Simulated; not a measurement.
# DyPd3, r2SCAN: a self-consistent calculation at fixed positions

Program: an electronic-structure code (development build), plane waves with its own PAW datasets. The cell matches entry 1527347 of the Crystallography Open Database, at 1.004 times its volume per atom.

## Input

Lengths are in Å, energies in eV and positions fractional. Keys for the starting density, mixing and convergence are left out.

```yaml
crystal:
  lattice:
    - [4.071856, 0.0, 0.0]
    - [0.0, 4.071856, 0.0]
    - [0.0, 0.0, 4.071856]
  atoms:
    - { symbol: Dy, position: [0.0, 0.0, 0.0] }
    - { symbol: Pd, position: [0.0, 0.5, 0.5] }
    - { symbol: Pd, position: [0.5, 0.0, 0.5] }
    - { symbol: Pd, position: [0.5, 0.5, 0.0] }
kpoints:
  mp_grid: { grid: [5, 5, 5], shift: [0.5, 0.5, 0.5] }
magnetization:
  spin_polarized: false
scf:
  occupations: { method: fermi_dirac }
  lower_state_search: standard
hamiltonian:
  pseudopotentials: { kind: paw }
  xc: r2scan
basis:
  ecutwfc: 500
```

## Result

- Free energy: -31573.8951 eV per cell, -7893.4738 eV per atom (its zero depends on the PAW datasets)
- Energy extrapolated to zero smearing: -31573.7404 eV per cell
- Valence electrons: 74
- k-points at the start of the run: 63 (the crystal's symmetry wasn't imposed)
- Spin: not polarised

Electrons near each atom are the smooth valence density's integral over a sphere (radii in Å: Dy 1.40, Pd 1.40). The spheres may overlap, only waves up to 11 Å⁻¹ are summed, and the values aren't ionic charges.

| Atom | Electrons |
|---|---|
| Dy 1 | 18.03 |
| Pd 2 | 17.40 |
| Pd 3 | 17.40 |
| Pd 4 | 17.40 |

Long-wave Fourier components of the smooth valence density, as its integral over the cell times exp(-iG·r), in electrons:

| h k l | d, Å | Re | Im |
|---|---|---|---|
| 0 0 1 | 4.072 | 0.96 | 0.00 |
| 0 1 0 | 4.072 | 0.96 | 0.00 |
| 1 0 0 | 4.072 | 0.96 | 0.00 |
| 0 1 1 | 2.879 | 0.93 | 0.00 |
| 0 1 -1 | 2.879 | 0.93 | 0.00 |
| 1 0 1 | 2.879 | 0.93 | 0.00 |
| 1 0 -1 | 2.879 | 0.93 | 0.00 |
| 1 1 0 | 2.879 | 0.93 | 0.00 |
| 1 -1 0 | 2.879 | 0.93 | 0.00 |
| 1 1 1 | 2.351 | 37.8 | 0.00 |
| 1 1 -1 | 2.351 | 37.8 | 0.00 |
| 1 -1 1 | 2.351 | 37.8 | 0.00 |
| 1 -1 -1 | 2.351 | 37.8 | 0.00 |
| 0 0 2 | 2.036 | 31.6 | 0.00 |

This state isn't known to be the ground state.
